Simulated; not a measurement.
# Co2O6La2, PBE: a self-consistent calculation at fixed positions

Program: an electronic-structure code (development build), plane waves with its own PAW datasets. The cell is a known structure type with other elements put in, at an estimated volume. It was generated, and needn't be a real material.

## Input

Lengths are in Å, energies in eV and positions fractional. Keys for the starting density, mixing and convergence are left out.

```yaml
crystal:
  lattice:
    - [0.0, 3.94951149, 3.94951149]
    - [3.94951149, 0.0, 3.94951149]
    - [3.94951149, 3.94951149, 0.0]
  atoms:
    - { symbol: Co, position: [0.0, 0.0, 0.0], spin: 4.0 }
    - { symbol: Co, position: [0.5, 0.5, 0.5], spin: 4.0 }
    - { symbol: O, position: [0.75, 0.25, 0.25] }
    - { symbol: O, position: [0.25, 0.75, 0.75] }
    - { symbol: O, position: [0.25, 0.75, 0.25] }
    - { symbol: O, position: [0.75, 0.25, 0.75] }
    - { symbol: O, position: [0.25, 0.25, 0.75] }
    - { symbol: O, position: [0.75, 0.75, 0.25] }
    - { symbol: La, position: [0.25, 0.25, 0.25] }
    - { symbol: La, position: [0.75, 0.75, 0.75] }
kpoints:
  mp_grid: { grid: [4, 4, 4], shift: [0.0, 0.0, 0.0] }
magnetization:
  spin_polarized: true
scf:
  occupations: { method: fermi_dirac, width: 0.0495 }
hamiltonian:
  pseudopotentials: { kind: paw }
  xc: pbe
basis:
  ecutwfc: 420
```

## Result

- Free energy: -26163.7054 eV per cell, -2616.3705 eV per atom (its zero depends on the PAW datasets)
- Energy extrapolated to zero smearing: -26163.6659 eV per cell
- Valence electrons: 92
- k-points at the start of the run: 8
- Spin: collinear
- Total spin moment of the cell: about 3.4 μB

Electrons near each atom are the smooth valence density's integral over a sphere (radii in Å: Co 1.39, O 0.95, La 1.40). The spheres may overlap, only waves up to 11 Å⁻¹ are summed, and the values aren't ionic charges. The spin moments are the program's own, from other spheres that don't overlap.

| Atom | Electrons | Spin moment, μB |
|---|---|---|
| Co 1 | 17.25 | 1.49 |
| Co 2 | 17.25 | 1.49 |
| O 3 | 5.64 | 0.03 |
| O 4 | 5.64 | 0.03 |
| O 5 | 5.64 | 0.03 |
| O 6 | 5.64 | 0.03 |
| O 7 | 5.64 | 0.03 |
| O 8 | 5.64 | 0.03 |
| La 9 | 8.03 | 0.00 |
| La 10 | 8.03 | 0.00 |

Long-wave Fourier components of the smooth valence density, as its integral over the cell times exp(-iG·r), in electrons:

| h k l | d, Å | Re | Im |
|---|---|---|---|
| 0 1 1 | 3.950 | 26.5 | 0.00 |
| 1 0 1 | 3.950 | 26.5 | 0.00 |
| 1 1 0 | 3.950 | 26.5 | 0.00 |
| 0 1 -1 | 2.793 | 22.4 | 0.00 |
| 1 0 -1 | 2.793 | 22.4 | 0.00 |
| 1 1 2 | 2.793 | 22.4 | 0.00 |
| 1 2 1 | 2.793 | 22.4 | 0.00 |
| 1 -1 0 | 2.793 | 22.4 | 0.00 |
| 2 1 1 | 2.793 | 22.4 | 0.00 |
| 0 0 2 | 2.280 | -4.57 | 0.00 |
| 0 2 0 | 2.280 | -4.57 | 0.00 |
| 2 0 0 | 2.280 | -4.57 | 0.00 |
| 2 2 2 | 2.280 | -4.57 | 0.00 |
| 0 2 2 | 1.975 | 39.1 | 0.00 |

This state isn't known to be the ground state.
